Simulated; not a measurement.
# O7Zn2V2, PBE: a self-consistent calculation at fixed positions

Program: an electronic-structure code (development build), plane waves with its own PAW datasets. The cell matches entry 1537547 of the Crystallography Open Database, at 1.000 times its volume per atom.

## Input

Lengths are in Å, energies in eV and positions fractional. Keys for the starting density, mixing and convergence are left out.

```yaml
crystal:
  lattice:
    - [3.4662, 4.2197, 0.0]
    - [3.4662, -4.2197, 0.0]
    - [1.57786, 0.0, -4.77885]
  atoms:
    - { symbol: O, position: [0.4091, 0.4091, 0.795], spin: 0.0 }
    - { symbol: O, position: [0.5909, 0.5909, 0.205], spin: 0.0 }
    - { symbol: O, position: [0.367, 0.0632, 0.2915], spin: 0.0 }
    - { symbol: O, position: [0.9368, 0.633, 0.7085], spin: 0.0 }
    - { symbol: O, position: [0.633, 0.9368, 0.7085], spin: 0.0 }
    - { symbol: O, position: [0.0632, 0.367, 0.2915], spin: 0.0 }
    - { symbol: Zn, position: [0.3158, 0.6842, 0.5], spin: 0.0 }
    - { symbol: Zn, position: [0.6842, 0.3158, 0.5], spin: 0.0 }
    - { symbol: V, position: [0.2174, 0.2174, 0.0951], spin: 2.0 }
    - { symbol: V, position: [0.7826, 0.7826, 0.9049], spin: 2.0 }
    - { symbol: O, position: [0.0, 0.0, 0.0], spin: 0.0 }
kpoints:
  mp_grid: { grid: [4, 4, 4], shift: [0.0, 0.0, 0.0] }
magnetization:
  spin_polarized: true
scf:
  occupations: { method: fermi_dirac }
hamiltonian:
  pseudopotentials: { kind: paw }
  xc: pbe
basis:
  ecutwfc: 420
```

## Result

- Free energy: -16438.8223 eV per cell, -1494.4384 eV per atom (its zero depends on the PAW datasets)
- Energy extrapolated to zero smearing: -16438.8223 eV per cell
- Valence electrons: 92
- k-points at the start of the run: 24
- Spin: collinear, with every site's spin moment under 0.01 μB

Electrons near each atom are the smooth valence density's integral over a sphere (radii in Å: O 0.95, Zn 1.40, V 1.40). The spheres may overlap, only waves up to 11 Å⁻¹ are summed, and the values aren't ionic charges.

| Atom | Electrons |
|---|---|
| O 1 | 5.78 |
| O 2 | 5.78 |
| O 3 | 5.80 |
| O 4 | 5.80 |
| O 5 | 5.80 |
| O 6 | 5.80 |
| Zn 7 | 11.21 |
| Zn 8 | 11.21 |
| V 9 | 15.65 |
| V 10 | 15.65 |
| O 11 | 5.85 |

Long-wave Fourier components of the smooth valence density, as the integral over the cell of the density times exp(-iG·r), in electrons:

| h k l | d, Å | Re | Im |
|---|---|---|---|
| 0 1 0 | 5.191 | -4.88 | 0.00 |
| 1 0 0 | 5.191 | -4.88 | 0.00 |
| 1 -1 0 | 4.220 | 15.5 | 0.00 |
| 0 1 1 | 4.050 | -3.64 | 0.00 |
| 1 0 1 | 4.050 | -3.64 | 0.00 |
| 1 1 0 | 3.291 | -7.01 | 0.00 |
| 1 1 1 | 3.224 | -39.9 | 0.00 |
| 1 -1 1 | 3.163 | 34.3 | 0.00 |
| 1 -1 -1 | 3.163 | 34.3 | 0.00 |
| 0 1 -1 | 3.149 | 26.1 | 0.00 |
| 1 0 -1 | 3.149 | 26.1 | 0.00 |
| 0 2 0 | 2.595 | -11.8 | 0.00 |
| 2 0 0 | 2.595 | -11.8 | 0.00 |
| 1 -2 0 | 2.587 | 11.5 | 0.00 |

This state isn't known to be the ground state.
